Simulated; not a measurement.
# Zn2Te2Ca, a composed functional: a self-consistent calculation at fixed positions

Program: an electronic-structure code (development build), plane waves with its own PAW datasets. The cell is a known structure type with other elements put in, at an estimated volume, with no exact symmetry. It was generated, and needn't be a real material.

## Input

Lengths are in Å, energies in eV and positions fractional. Keys for the starting density, mixing and convergence are left out.

```yaml
crystal:
  lattice:
    - [2.18410163, 3.850877, -0.06409102]
    - [-2.3961576, 3.97330746, -0.1760365]
    - [0.1895138, -0.23470183, 7.44484675]
  atoms:
    - { symbol: Zn, position: [0.349806, 0.297185, 0.623076] }
    - { symbol: Zn, position: [0.623868, 0.66594, 0.352417] }
    - { symbol: Te, position: [0.322961, 0.348852, 0.262219] }
    - { symbol: Te, position: [0.675049, 0.67362, 0.727171] }
    - { symbol: Ca, position: [0.001322, 0.041615, 0.008581] }
kpoints:
  mp_grid: { grid: [5, 5, 3], shift: [0.5, 0.0, 0.0] }
magnetization:
  spin_polarized: false
scf:
  occupations: { method: fermi_dirac }
  lower_state_search: "off"
hamiltonian:
  pseudopotentials: { kind: paw }
  xc: { exchange: r2scan, correlation: pbesol }
basis:
  ecutwfc: 500
```

## Result

- Free energy: -22496.9110 eV per cell, -4499.3822 eV per atom (its zero depends on the PAW datasets)
- Energy extrapolated to zero smearing: -22496.8620 eV per cell
- Valence electrons: 66
- k-points at the start of the run: 38
- Spin: not polarised

Electrons near each atom are the smooth valence density's integral over a sphere (radii in Å: Zn 1.40, Te 1.40, Ca 1.40). The spheres may overlap, only waves up to 11 Å⁻¹ are summed, and the values aren't ionic charges.

| Atom | Electrons |
|---|---|
| Zn 1 | 11.19 |
| Zn 2 | 11.27 |
| Te 3 | 14.28 |
| Te 4 | 14.20 |
| Ca 5 | 8.36 |

Long-wave Fourier components of the smooth valence density, as its integral over the cell times exp(-iG·r), in electrons:

| h k l | d, Å | Re | Im |
|---|---|---|---|
| 0 0 1 | 7.428 | -9.17 | -1.72 |
| 0 1 0 | 4.036 | -13.2 | -1.80 |
| 1 1 0 | 3.902 | -13.7 | -2.65 |
| 1 0 0 | 3.859 | -15.8 | -1.14 |
| 0 0 2 | 3.714 | -17.6 | -2.54 |
| 0 1 -1 | 3.660 | 18.1 | -3.69 |
| 1 1 -1 | 3.544 | 6.85 | 2.42 |
| 0 1 1 | 3.443 | 6.14 | 1.99 |
| 1 0 1 | 3.439 | 6.36 | 1.78 |
| 1 0 -1 | 3.410 | 23.1 | -0.27 |
| 1 1 1 | 3.372 | 17.6 | -4.44 |
| 0 1 -2 | 2.838 | 26.7 | -2.20 |
| 1 1 -2 | 2.775 | 3.74 | -3.04 |
| 1 0 2 | 2.690 | 5.39 | -2.30 |

This state isn't known to be the ground state.
